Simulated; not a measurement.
# F6KRb2Bi, r2SCAN: a self-consistent calculation at fixed positions

Program: an electronic-structure code (development build), plane waves with its own PAW datasets. The cell matches entry 1525837 of the Crystallography Open Database, at 1.016 times its volume per atom.

## Input

Lengths are in Å, energies in eV and positions fractional. Keys for the starting density, mixing and convergence are left out.

```yaml
crystal:
  lattice:
    - [0.0, 4.709146, 4.709146]
    - [4.709146, 0.0, 4.709146]
    - [4.709146, 4.709146, 0.0]
  atoms:
    - { symbol: F, position: [0.765, 0.235, 0.235] }
    - { symbol: F, position: [0.235, 0.765, 0.235] }
    - { symbol: F, position: [0.235, 0.765, 0.765] }
    - { symbol: F, position: [0.765, 0.235, 0.765] }
    - { symbol: F, position: [0.235, 0.235, 0.765] }
    - { symbol: F, position: [0.765, 0.765, 0.235] }
    - { symbol: K, position: [0.5, 0.5, 0.5] }
    - { symbol: Rb, position: [0.25, 0.25, 0.25] }
    - { symbol: Rb, position: [0.75, 0.75, 0.75] }
    - { symbol: Bi, position: [0.0, 0.0, 0.0] }
kpoints:
  mp_grid: { grid: [4, 4, 4], shift: [0.0, 0.0, 0.0] }
magnetization:
  spin_polarized: false
scf:
  occupations: { method: fermi_dirac, width: 0.0102 }
  lower_state_search: "off"
hamiltonian:
  pseudopotentials: { kind: paw }
  xc: r2scan
basis:
  ecutwfc: 500
```

## Result

- Free energy: -25378.5895 eV per cell, -2537.8589 eV per atom (its zero depends on the PAW datasets)
- Energy extrapolated to zero smearing: -25378.5895 eV per cell
- Valence electrons: 84
- k-points at the start of the run: 8
- Spin: not polarised

Electrons near each atom are the smooth valence density's integral over a sphere (radii in Å: F 0.96, K 1.40, Rb 1.40, Bi 1.40). The spheres may overlap, only waves up to 11 Å⁻¹ are summed, and the values aren't ionic charges.

| Atom | Electrons |
|---|---|
| F 1 | 6.72 |
| F 2 | 6.72 |
| F 3 | 6.72 |
| F 4 | 6.72 |
| F 5 | 6.72 |
| F 6 | 6.72 |
| K 7 | 7.93 |
| Rb 8 | 7.42 |
| Rb 9 | 7.42 |
| Bi 10 | 12.71 |

Long-wave Fourier components of the smooth valence density, as its integral over the cell times exp(-iG·r), in electrons:

| h k l | d, Å | Re | Im |
|---|---|---|---|
| 0 0 1 | 5.438 | 8.17 | 0.00 |
| 0 1 0 | 5.438 | 8.17 | 0.00 |
| 1 0 0 | 5.438 | 8.17 | 0.00 |
| 1 1 1 | 5.438 | 8.17 | 0.00 |
| 0 1 1 | 4.709 | 18.6 | 0.00 |
| 1 0 1 | 4.709 | 18.6 | 0.00 |
| 1 1 0 | 4.709 | 18.6 | 0.00 |
| 0 1 -1 | 3.330 | 12.3 | 0.00 |
| 1 0 -1 | 3.330 | 12.3 | 0.00 |
| 1 1 2 | 3.330 | 12.3 | 0.00 |
| 1 2 1 | 3.330 | 12.3 | 0.00 |
| 1 -1 0 | 3.330 | 12.3 | 0.00 |
| 2 1 1 | 3.330 | 12.3 | 0.00 |
| 0 1 2 | 2.840 | 1.62 | 0.00 |

This state isn't known to be the ground state.
